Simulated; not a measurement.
# C2CuRb, PBE: a self-consistent calculation at fixed positions

Program: an electronic-structure code (development build), plane waves with its own PAW datasets. The cell is strained, with displaced atoms. It was generated, and needn't be a real material.

## Input

Lengths are in Å, energies in eV and positions fractional. Keys for the starting density, mixing and convergence are left out.

```yaml
crystal:
  lattice:
    - [4.538435, 0.169247, -0.038568]
    - [0.169247, 4.419314, 0.120783]
    - [-0.042517, 0.13315, 4.820511]
  atoms:
    - { symbol: C, position: [0.000121, 0.002242, 0.381105] }
    - { symbol: C, position: [0.997965, 0.002933, 0.6198] }
    - { symbol: Cu, position: [0.999321, 0.006086, 0.99462] }
    - { symbol: Rb, position: [0.501389, 0.495266, 0.495945] }
kpoints:
  mp_grid: { grid: [4, 4, 4], shift: [0.0, 0.0, 0.5] }
magnetization:
  spin_polarized: false
scf:
  occupations: { method: fermi_dirac }
  lower_state_search: "off"
hamiltonian:
  pseudopotentials: { kind: paw }
  xc: pbe
basis:
  ecutwfc: 420
```

## Result

- Free energy: -10392.7513 eV per cell, -2598.1878 eV per atom (its zero depends on the PAW datasets)
- Energy extrapolated to zero smearing: -10392.7513 eV per cell
- Valence electrons: 36
- k-points at the start of the run: 32
- Spin: not polarised

Electrons near each atom are the smooth valence density's integral over a sphere (radii in Å: C 1.06, Cu 1.40, Rb 1.40). The spheres may overlap, only waves up to 11 Å⁻¹ are summed, and the values aren't ionic charges.

| Atom | Electrons |
|---|---|
| C 1 | 4.59 |
| C 2 | 4.64 |
| Cu 3 | 19.01 |
| Rb 4 | 7.45 |

Long-wave Fourier components of the smooth valence density, as its integral over the cell times exp(-iG·r), in electrons:

| h k l | d, Å | Re | Im |
|---|---|---|---|
| 0 0 1 | 4.814 | 5.61 | 0.43 |
| 1 0 0 | 4.528 | 17.2 | 0.16 |
| 0 1 0 | 4.405 | 17.0 | -0.92 |
| 0 1 1 | 3.344 | 16.1 | 0.27 |
| 1 0 -1 | 3.333 | 16.1 | -0.65 |
| 1 1 0 | 3.285 | 25.0 | -0.47 |
| 1 0 1 | 3.265 | 15.9 | 0.65 |
| 0 1 -1 | 3.163 | 15.6 | -1.01 |
| 1 -1 0 | 3.043 | 23.7 | 0.57 |
| 1 1 1 | 2.748 | 7.07 | -0.13 |
| 1 1 -1 | 2.680 | 7.12 | -0.90 |
| 1 -1 -1 | 2.636 | 7.22 | 0.26 |
| 1 -1 1 | 2.514 | 7.24 | 1.00 |
| 0 0 2 | 2.407 | 16.1 | 1.03 |

This state isn't known to be the ground state.
